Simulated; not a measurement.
# As3Zn4Ca, a composed functional: a self-consistent calculation at fixed positions

Program: an electronic-structure code (development build), plane waves with its own PAW datasets. The cell is a crystal's, with a point defect. It was generated, and needn't be a real material.

## Input

Lengths are in Å, energies in eV and positions fractional. Keys for the starting density, mixing and convergence are left out.

```yaml
crystal:
  lattice:
    - [2.133781, 3.683393, -0.025556]
    - [-2.112479, 3.671094, 0.02989]
    - [-0.152761, -2.444921, 10.86349]
  atoms:
    - { symbol: As, position: [0.493822, 0.42269, 0.496055] }
    - { symbol: Zn, position: [0.01418, 0.142383, 0.256526] }
    - { symbol: Zn, position: [0.920111, 0.887949, 0.733407] }
    - { symbol: Zn, position: [0.212492, 0.301409, 0.893588] }
    - { symbol: Zn, position: [0.751283, 0.649512, 0.082168] }
    - { symbol: Ca, position: [0.199307, 0.292708, 0.665365] }
    - { symbol: As, position: [0.836049, 0.683237, 0.305679] }
    - { symbol: As, position: [0.937861, 0.985702, 0.024388] }
kpoints:
  mp_grid: { grid: [5, 5, 2], shift: [0.5, 0.0, 0.5] }
magnetization:
  spin_polarized: false
scf:
  occupations: { method: methfessel_paxton, width: 0.0276 }
  lower_state_search: "off"
hamiltonian:
  pseudopotentials: { kind: paw }
  xc:
    exchange: { pbe: { weight: 1.0, kappa: 0.679, mu: 0.2252 } }
    correlation: lda
basis:
  ecutwfc: 420
```

## Result

- Free energy: -29926.2457 eV per cell, -3740.7807 eV per atom (its zero depends on the PAW datasets)
- Energy extrapolated to zero smearing: -29926.2456 eV per cell
- Valence electrons: 103
- k-points at the start of the run: 25
- Spin: not polarised

Electrons near each atom are the smooth valence density's integral over a sphere (radii in Å: As 1.40, Zn 1.40, Ca 1.40). The spheres may overlap, only waves up to 11 Å⁻¹ are summed, and the values aren't ionic charges.

| Atom | Electrons |
|---|---|
| As 1 | 13.81 |
| Zn 2 | 11.66 |
| Zn 3 | 11.34 |
| Zn 4 | 11.18 |
| Zn 5 | 11.54 |
| Ca 6 | 8.85 |
| As 7 | 14.35 |
| As 8 | 14.28 |

Long-wave Fourier components of the smooth valence density, as its integral over the cell times exp(-iG·r), in electrons:

| h k l | d, Å | Re | Im |
|---|---|---|---|
| 0 0 1 | 10.862 | 7.55 | -6.61 |
| 0 0 2 | 5.431 | -1.37 | -2.00 |
| 0 1 0 | 3.654 | -0.61 | -2.74 |
| 1 1 -1 | 3.654 | 10.0 | -4.69 |
| 1 0 0 | 3.653 | 26.7 | 11.3 |
| 0 0 3 | 3.621 | 15.4 | -0.51 |
| 1 0 -1 | 3.612 | -0.90 | 9.80 |
| 1 1 0 | 3.588 | -6.28 | 8.21 |
| 0 1 -1 | 3.560 | 4.44 | 1.67 |
| 0 1 1 | 3.374 | 25.4 | 8.34 |
| 1 1 -2 | 3.350 | 18.6 | 12.8 |
| 1 0 1 | 3.330 | 37.3 | 0.14 |
| 1 0 -2 | 3.239 | -29.3 | -0.98 |
| 1 1 1 | 3.204 | -22.8 | -5.78 |

This state isn't known to be the ground state.
